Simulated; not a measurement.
# Cm2Si4, PBE: a self-consistent calculation at fixed positions

Program: an electronic-structure code (development build), plane waves with its own PAW datasets. The cell matches entry 1536282 of the Crystallography Open Database, at 1.032 times its volume per atom.

## Input

Lengths are in Å, energies in eV and positions fractional. Keys for the starting density, mixing and convergence are left out.

```yaml
crystal:
  lattice:
    - [0.0, 4.004556, 0.0]
    - [4.004556, 0.0, 0.0]
    - [2.002278, 2.002278, -6.931935]
  atoms:
    - { symbol: Cm, position: [0.0, 0.0, 0.0] }
    - { symbol: Cm, position: [0.75, 0.25, 0.5] }
    - { symbol: Si, position: [0.417, 0.417, 0.166] }
    - { symbol: Si, position: [0.167, 0.667, 0.666] }
    - { symbol: Si, position: [0.333, 0.833, 0.334] }
    - { symbol: Si, position: [0.583, 0.583, 0.834] }
kpoints:
  mp_grid: { grid: [5, 5, 3], shift: [0.0, 0.0, 0.5] }
magnetization:
  spin_polarized: false
scf:
  occupations: { method: fermi_dirac }
  lower_state_search: "off"
hamiltonian:
  pseudopotentials: { kind: paw }
  xc: pbe
basis:
  ecutwfc: 420
```

## Result

- Free energy: -34927.2916 eV per cell, -5821.2153 eV per atom (its zero depends on the PAW datasets)
- Energy extrapolated to zero smearing: -34926.7264 eV per cell
- Valence electrons: 52
- k-points at the start of the run: 24
- Spin: not polarised

Electrons near each atom are the smooth valence density's integral over a sphere (radii in Å: Cm 1.40, Si 1.40). The spheres may overlap, only waves up to 11 Å⁻¹ are summed, and the values aren't ionic charges.

| Atom | Electrons |
|---|---|
| Cm 1 | 15.54 |
| Cm 2 | 15.54 |
| Si 3 | 3.71 |
| Si 4 | 3.71 |
| Si 5 | 3.71 |
| Si 6 | 3.71 |

Long-wave Fourier components of the smooth valence density, as its integral over the cell times exp(-iG·r), in electrons:

| h k l | d, Å | Re | Im |
|---|---|---|---|
| 0 1 0 | 3.847 | 8.75 | -8.75 |
| 0 1 1 | 3.847 | 8.75 | 8.75 |
| 1 0 0 | 3.847 | 8.75 | 8.75 |
| 1 0 1 | 3.847 | 8.75 | -8.75 |
| 0 0 2 | 3.466 | 19.0 | 0.00 |
| 0 1 2 | 3.026 | 9.61 | -9.61 |
| 0 1 -1 | 3.026 | 9.61 | 9.61 |
| 1 0 2 | 3.026 | 9.61 | 9.61 |
| 1 0 -1 | 3.026 | 9.61 | -9.61 |
| 1 1 0 | 2.621 | 17.7 | 0.00 |
| 1 1 2 | 2.621 | 17.7 | 0.00 |
| 1 -1 1 | 2.621 | 17.7 | 0.00 |
| 1 -1 -1 | 2.621 | 17.7 | 0.00 |
| 0 1 3 | 2.280 | 7.25 | 7.25 |

This state isn't known to be the ground state.
